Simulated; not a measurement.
# Ir4P2, a composed functional: a self-consistent calculation at fixed positions

Program: an electronic-structure code (development build), plane waves with its own PAW datasets. The cell is strained, with displaced atoms. It was generated, and needn't be a real material.

## Input

Lengths are in Å, energies in eV and positions fractional. Keys for the starting density, mixing and convergence are left out.

```yaml
crystal:
  lattice:
    - [-2.799348, 5.68094, 2.83644]
    - [2.822299, 0.049038, 2.761314]
    - [2.864615, 2.869742, 0.006722]
  atoms:
    - { symbol: Ir, position: [0.119962, 0.341804, 0.23819] }
    - { symbol: Ir, position: [0.648373, 0.867936, 0.214094] }
    - { symbol: Ir, position: [0.379098, 0.117427, 0.757036] }
    - { symbol: Ir, position: [0.868416, 0.646869, 0.77394] }
    - { symbol: P, position: [0.012723, 0.998079, 0.980107] }
    - { symbol: P, position: [0.495883, 0.500097, 0.99574] }
kpoints:
  mp_grid: { grid: [3, 5, 6], shift: [0.0, 0.0, 0.0] }
magnetization:
  spin_polarized: false
scf:
  occupations: { method: gaussian, width: 0.0175 }
  lower_state_search: "off"
hamiltonian:
  pseudopotentials: { kind: paw }
  xc: { exchange: { pbe: 0.81, b88: 0.19 }, correlation: pbe }
basis:
  ecutwfc: 420
```

## Result

- Free energy: -49285.3677 eV per cell, -8214.2280 eV per atom (its zero depends on the PAW datasets)
- Energy extrapolated to zero smearing: -49285.3675 eV per cell
- Valence electrons: 78
- k-points at the start of the run: 46
- Spin: not polarised

Electrons near each atom are the smooth valence density's integral over a sphere (radii in Å: Ir 1.40, P 1.39). The spheres may overlap, only waves up to 11 Å⁻¹ are summed, and the values aren't ionic charges.

| Atom | Electrons |
|---|---|
| Ir 1 | 16.26 |
| Ir 2 | 16.23 |
| Ir 3 | 16.21 |
| Ir 4 | 16.31 |
| P 5 | 5.64 |
| P 6 | 5.41 |

Long-wave Fourier components of the smooth valence density, as its integral over the cell times exp(-iG·r), in electrons:

| h k l | d, Å | Re | Im |
|---|---|---|---|
| 1 0 0 | 6.527 | 1.28 | 2.09 |
| 0 1 1 | 3.428 | -2.05 | 2.74 |
| 1 0 1 | 3.426 | 0.58 | 0.08 |
| 0 1 0 | 3.332 | 2.94 | 0.31 |
| 1 1 1 | 3.280 | -3.52 | -0.06 |
| 0 0 1 | 3.269 | 9.36 | 0.48 |
| 2 0 0 | 3.263 | 1.22 | 0.22 |
| 1 -1 0 | 3.205 | 8.87 | -0.29 |
| 2 0 1 | 2.842 | -34.4 | 0.97 |
| 1 -1 -1 | 2.837 | -32.9 | 3.04 |
| 1 1 0 | 2.776 | -33.4 | -0.64 |
| 2 1 1 | 2.602 | -3.63 | 0.88 |
| 1 0 -1 | 2.592 | -0.61 | 3.24 |
| 2 -1 0 | 2.569 | 0.94 | 3.14 |

This state isn't known to be the ground state.
